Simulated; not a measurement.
# La4In2Ge4, a composed functional: a self-consistent calculation at fixed positions

Program: an electronic-structure code (development build), plane waves with its own PAW datasets. The cell is a known structure type with other elements put in, at an estimated volume. It was generated, and needn't be a real material.

## Input

Lengths are in Å, energies in eV and positions fractional. Keys for the starting density, mixing and convergence are left out.

```yaml
crystal:
  lattice:
    - [7.574246, 0.0, 0.0]
    - [0.0, 7.574246, 0.0]
    - [0.0, 0.0, 4.328348]
  atoms:
    - { symbol: La, position: [0.17813, 0.67813, 0.5] }
    - { symbol: La, position: [0.32187, 0.17813, 0.5] }
    - { symbol: La, position: [0.82187, 0.32187, 0.5] }
    - { symbol: La, position: [0.67813, 0.82187, 0.5] }
    - { symbol: In, position: [0.0, 0.0, 0.0] }
    - { symbol: In, position: [0.5, 0.5, 0.0] }
    - { symbol: Ge, position: [0.37847, 0.87847, 0.0] }
    - { symbol: Ge, position: [0.12153, 0.37847, 0.0] }
    - { symbol: Ge, position: [0.62153, 0.12153, 0.0] }
    - { symbol: Ge, position: [0.87847, 0.62153, 0.0] }
kpoints:
  mp_grid: { grid: [1, 1, 3], shift: [0, 0, 0] }
magnetization:
  spin_polarized: false
scf:
  occupations: { method: cold, width: 0.0543 }
hamiltonian:
  pseudopotentials: { kind: paw }
  xc: { preset: r2scan0, exx: 0.325 }
basis:
  ecutwfc: 500
```

## Result

The hybrid ran on the mesh above. Its free energy and density were then corrected to a 3×3×4 mesh, by adding the change that an r2SCAN run showed between the two meshes.

- Free energy: -53497.4068 eV per cell, -5349.7407 eV per atom (its zero depends on the PAW datasets)
- Valence electrons: 126
- k-points at the start of the run: 2
- Spin: not polarised

Electrons near each atom are the smooth valence density's integral over a sphere (radii in Å: La 1.40, In 1.40, Ge 1.40). The spheres may overlap, only waves up to 11 Å⁻¹ are summed, and the values aren't ionic charges.

| Atom | Electrons |
|---|---|
| La 1 | 8.20 |
| La 2 | 8.20 |
| La 3 | 8.20 |
| La 4 | 8.20 |
| In 5 | 11.46 |
| In 6 | 11.46 |
| Ge 7 | 13.10 |
| Ge 8 | 13.10 |
| Ge 9 | 13.10 |
| Ge 10 | 13.10 |

Long-wave Fourier components of the smooth valence density, as its integral over the cell times exp(-iG·r), in electrons:

| h k l | d, Å | Re | Im |
|---|---|---|---|
| 1 1 0 | 5.356 | -10.1 | 0.00 |
| 1 -1 0 | 5.356 | -10.1 | 0.00 |
| 0 0 1 | 4.328 | 39.8 | 0.00 |
| 0 2 0 | 3.787 | 6.30 | 0.00 |
| 2 0 0 | 3.787 | 6.30 | 0.00 |
| 1 2 0 | 3.387 | 15.4 | 0.00 |
| 1 -2 0 | 3.387 | -15.4 | 0.00 |
| 2 1 0 | 3.387 | -15.4 | 0.00 |
| 2 -1 0 | 3.387 | 15.4 | 0.00 |
| 1 1 1 | 3.366 | -1.34 | 0.00 |
| 1 1 -1 | 3.366 | -1.34 | 0.00 |
| 1 -1 1 | 3.366 | -1.34 | 0.00 |
| 1 -1 -1 | 3.366 | -1.34 | 0.00 |
| 0 2 1 | 2.850 | 24.8 | 0.00 |

This state isn't known to be the ground state.
